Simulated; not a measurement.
# Sb2LuRh2, a composed functional: a self-consistent calculation at fixed positions

Program: an electronic-structure code (development build), plane waves with its own PAW datasets. The cell is a known structure type with other elements put in, then strained and with its atoms displaced. It was generated, and needn't be a real material.

## Input

Lengths are in Å, energies in eV and positions fractional. Keys for the starting density, mixing and convergence are left out.

```yaml
crystal:
  lattice:
    - [-0.130189, 4.373699, 0.060237]
    - [4.436391, -0.130189, -0.103363]
    - [2.279949, 2.04783, -5.239455]
  atoms:
    - { symbol: Sb, position: [0.411312, 0.334107, 0.269262] }
    - { symbol: Sb, position: [0.688003, 0.656196, 0.660428] }
    - { symbol: Lu, position: [0.05127, 0.065282, 0.974256] }
    - { symbol: Rh, position: [0.831218, 0.272158, 0.47158] }
    - { symbol: Rh, position: [0.28201, 0.733353, 0.45723] }
kpoints:
  mp_grid: { grid: [3, 3, 2], shift: [0, 0, 0] }
magnetization:
  spin_polarized: false
scf:
  occupations: { method: fermi_dirac, width: 0.0479 }
hamiltonian:
  pseudopotentials: { kind: paw }
  xc:
    exchange: pbe
    correlation: pbe
    exx: [{ coeff: 0.194, omega: 0.405 }, { coeff: 0.102 }]
basis:
  ecutwfc: 420
```

## Result

The hybrid ran on the mesh above. Its free energy and density were then corrected to a 5×5×4 mesh, by adding the change that a PBE run showed between the two meshes.

- Free energy: -40516.3042 eV per cell, -8103.2608 eV per atom (its zero depends on the PAW datasets)
- Valence electrons: 89
- k-points at the start of the run: 10
- Spin: not polarised

Electrons near each atom are the smooth valence density's integral over a sphere (radii in Å: Sb 1.40, Lu 1.40, Rh 1.40). The spheres may overlap, only waves up to 11 Å⁻¹ are summed, and the values aren't ionic charges.

| Atom | Electrons |
|---|---|
| Sb 1 | 13.61 |
| Sb 2 | 13.60 |
| Lu 3 | 22.64 |
| Rh 4 | 16.86 |
| Rh 5 | 16.88 |

Long-wave Fourier components of the smooth valence density, as its integral over the cell times exp(-iG·r), in electrons:

| h k l | d, Å | Re | Im |
|---|---|---|---|
| 0 0 1 | 5.212 | -15.1 | -4.78 |
| 0 1 1 | 4.144 | 10.4 | -7.45 |
| 1 0 0 | 4.065 | 9.11 | -3.35 |
| 0 1 0 | 4.008 | 3.31 | -8.17 |
| 1 0 1 | 3.991 | 3.35 | -1.47 |
| 1 -1 0 | 3.203 | 13.6 | 2.96 |
| 1 1 1 | 3.022 | 11.8 | -7.28 |
| 0 1 2 | 2.797 | 26.5 | 3.97 |
| 1 -1 -1 | 2.795 | 30.8 | -10.3 |
| 1 0 -1 | 2.754 | 25.8 | -14.2 |
| 1 0 2 | 2.685 | 36.2 | 2.49 |
| 0 1 -1 | 2.674 | 30.1 | -11.9 |
| 1 -1 1 | 2.667 | 27.1 | 2.63 |
| 1 1 2 | 2.630 | 26.5 | -5.88 |

This state isn't known to be the ground state.
